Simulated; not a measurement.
# GeLiAl, PBE: a self-consistent calculation at fixed positions

Program: an electronic-structure code (development build), plane waves with its own PAW datasets. The cell is a known structure type with other elements put in, at an estimated volume, with no exact symmetry. It was generated, and needn't be a real material.

## Input

Lengths are in Å, energies in eV and positions fractional. Keys for the starting density, mixing and convergence are left out.

```yaml
crystal:
  lattice:
    - [-0.04453855, 2.94640897, 2.93854216]
    - [3.00369795, -0.07227059, 2.9662742]
    - [2.95605598, 2.92649905, -0.02462863]
  atoms:
    - { symbol: Ge, position: [0.516548, 0.515457, 0.510214] }
    - { symbol: Li, position: [0.858187, 0.745309, 0.693682] }
    - { symbol: Al, position: [0.289103, 0.151587, 0.269005] }
kpoints:
  mp_grid: { grid: [5, 5, 5], shift: [0.5, 0.0, 0.0] }
magnetization:
  spin_polarized: false
scf:
  occupations: { method: gaussian, width: 0.0121 }
  lower_state_search: "off"
hamiltonian:
  pseudopotentials: { kind: paw }
  xc: pbe
basis:
  ecutwfc: 420
```

## Result

- Free energy: -5037.1343 eV per cell, -1679.0448 eV per atom (its zero depends on the PAW datasets)
- Energy extrapolated to zero smearing: -5037.1343 eV per cell
- Valence electrons: 20
- k-points at the start of the run: 63
- Spin: not polarised

Electrons near each atom are the smooth valence density's integral over a sphere (radii in Å: Ge 1.40, Li 1.40, Al 1.40). The spheres may overlap, only waves up to 11 Å⁻¹ are summed, and the values aren't ionic charges.

| Atom | Electrons |
|---|---|
| Ge 1 | 13.27 |
| Li 2 | 3.03 |
| Al 3 | 2.15 |

Long-wave Fourier components of the smooth valence density, as the integral over the cell of the density times exp(-iG·r), in electrons:

| h k l | d, Å | Re | Im |
|---|---|---|---|
| 0 1 0 | 3.497 | -10.1 | 2.38 |
| 1 0 0 | 3.454 | -9.36 | 1.83 |
| 0 0 1 | 3.424 | -11.2 | 1.77 |
| 1 1 1 | 3.386 | -10.8 | 1.55 |
| 0 1 1 | 3.001 | 7.47 | -2.53 |
| 1 0 1 | 2.971 | 7.37 | -0.85 |
| 1 1 0 | 2.964 | 7.60 | -0.97 |
| 1 -1 0 | 2.145 | 8.68 | -0.96 |
| 0 1 -1 | 2.117 | 8.88 | -0.83 |
| 1 2 1 | 2.110 | 8.43 | -3.14 |
| 1 0 -1 | 2.108 | 8.25 | -1.59 |
| 2 1 1 | 2.080 | 7.75 | -3.92 |
| 1 1 2 | 2.080 | 8.58 | -2.34 |
| 0 2 1 | 1.825 | -5.73 | 0.36 |

This state isn't known to be the ground state.
